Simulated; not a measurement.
# Co2GaV, PBE: a self-consistent calculation at fixed positions

Program: an electronic-structure code (development build), plane waves with its own PAW datasets. The cell is a crystal's, with a point defect. It was generated, and needn't be a real material.

## Input

Lengths are in Å, energies in eV and positions fractional. Keys for the starting density, mixing and convergence are left out.

```yaml
crystal:
  lattice:
    - [-0.0568, 2.899356, 2.947123]
    - [2.869366, 0.033505, 2.856819]
    - [2.975418, 2.915103, -0.072547]
  atoms:
    - { symbol: Co, position: [0.322166, 0.234296, 0.204937] }
    - { symbol: Ga, position: [0.777875, 0.740414, 0.758554] }
    - { symbol: V, position: [0.471173, 0.480529, 0.514306] }
    - { symbol: Co, position: [0.081827, 0.965954, 0.96354] }
kpoints:
  mp_grid: { grid: [5, 6, 5], shift: [0.0, 0.5, 0.0] }
magnetization:
  spin_polarized: false
scf:
  occupations: { method: fermi_dirac }
  lower_state_search: "off"
hamiltonian:
  pseudopotentials: { kind: paw }
  xc: pbe
basis:
  ecutwfc: 420
```

## Result

- Free energy: -16947.4478 eV per cell, -4236.8620 eV per atom (its zero depends on the PAW datasets)
- Energy extrapolated to zero smearing: -16947.3328 eV per cell
- Valence electrons: 60
- k-points at the start of the run: 75
- Spin: not polarised

Electrons near each atom are the smooth valence density's integral over a sphere (radii in Å: Co 1.39, Ga 1.40, V 1.40). The spheres may overlap, only waves up to 11 Å⁻¹ are summed, and the values aren't ionic charges.

| Atom | Electrons |
|---|---|
| Co 1 | 16.94 |
| Ga 2 | 12.52 |
| V 3 | 12.46 |
| Co 4 | 16.91 |

Long-wave Fourier components of the smooth valence density, as the integral over the cell of the density times exp(-iG·r), in electrons:

| h k l | d, Å | Re | Im |
|---|---|---|---|
| 0 0 1 | 3.452 | 8.30 | 0.75 |
| 1 0 0 | 3.427 | -1.48 | -10.8 |
| 1 1 1 | 3.342 | 3.83 | 0.89 |
| 0 1 0 | 3.291 | 4.81 | -1.88 |
| 0 1 1 | 2.947 | -1.09 | 0.91 |
| 1 1 0 | 2.935 | -0.89 | 4.17 |
| 1 0 1 | 2.890 | -0.93 | 1.40 |
| 1 0 -1 | 2.140 | 28.0 | -12.8 |
| 1 1 2 | 2.081 | 32.2 | 2.77 |
| 2 1 1 | 2.066 | 28.7 | -10.4 |
| 0 1 -1 | 2.052 | 32.0 | 0.09 |
| 1 -1 0 | 2.046 | 28.2 | -12.9 |
| 1 2 1 | 2.024 | 31.5 | 2.75 |
| 0 1 2 | 1.808 | -3.85 | 6.16 |

This state isn't known to be the ground state. Spin polarisation was switched off, and a magnetic state may lie much lower.
